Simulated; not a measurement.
# NbPt2, r2SCAN: a self-consistent calculation at fixed positions

Program: an electronic-structure code (development build), plane waves with its own PAW datasets. The cell is a known structure type with other elements put in, at an estimated volume. It was generated, and needn't be a real material.

## Input

Lengths are in Å, energies in eV and positions fractional. Keys for the starting density, mixing and convergence are left out.

```yaml
crystal:
  lattice:
    - [0.0, 2.698817, 2.698817]
    - [2.698817, 0.0, 2.698817]
    - [2.698817, 2.698817, 0.0]
  atoms:
    - { symbol: Nb, position: [0.0, 0.0, 0.0] }
    - { symbol: Pt, position: [0.25, 0.25, 0.25] }
    - { symbol: Pt, position: [0.75, 0.75, 0.75] }
kpoints:
  mp_grid: { grid: [6, 6, 6], shift: [0.0, 0.0, 0.0] }
magnetization:
  spin_polarized: false
scf:
  occupations: { method: fermi_dirac }
  lower_state_search: "off"
hamiltonian:
  pseudopotentials: { kind: paw }
  xc: r2scan
basis:
  ecutwfc: 500
```

## Result

- Free energy: -29631.5724 eV per cell, -9877.1908 eV per atom (its zero depends on the PAW datasets)
- Energy extrapolated to zero smearing: -29631.5484 eV per cell
- Valence electrons: 49
- k-points at the start of the run: 16
- Spin: not polarised

Electrons near each atom are the smooth valence density's integral over a sphere (radii in Å: Nb 1.40, Pt 1.40). The spheres may overlap, only waves up to 11 Å⁻¹ are summed, and the values aren't ionic charges.

| Atom | Electrons |
|---|---|
| Nb 1 | 13.30 |
| Pt 2 | 18.15 |
| Pt 3 | 18.15 |

Long-wave Fourier components of the smooth valence density, as the integral over the cell of the density times exp(-iG·r), in electrons:

| h k l | d, Å | Re | Im |
|---|---|---|---|
| 0 0 1 | 3.116 | 7.16 | 0.00 |
| 0 1 0 | 3.116 | 7.16 | 0.00 |
| 1 0 0 | 3.116 | 7.16 | 0.00 |
| 1 1 1 | 3.116 | 7.16 | 0.00 |
| 0 1 1 | 2.699 | -13.5 | 0.00 |
| 1 0 1 | 2.699 | -13.5 | 0.00 |
| 1 1 0 | 2.699 | -13.5 | 0.00 |
| 0 1 -1 | 1.908 | 15.1 | 0.00 |
| 1 0 -1 | 1.908 | 15.1 | 0.00 |
| 1 1 2 | 1.908 | 15.1 | 0.00 |
| 1 2 1 | 1.908 | 15.1 | 0.00 |
| 1 -1 0 | 1.908 | 15.1 | 0.00 |
| 2 1 1 | 1.908 | 15.1 | 0.00 |
| 0 1 2 | 1.627 | 2.21 | 0.00 |

This state isn't known to be the ground state.
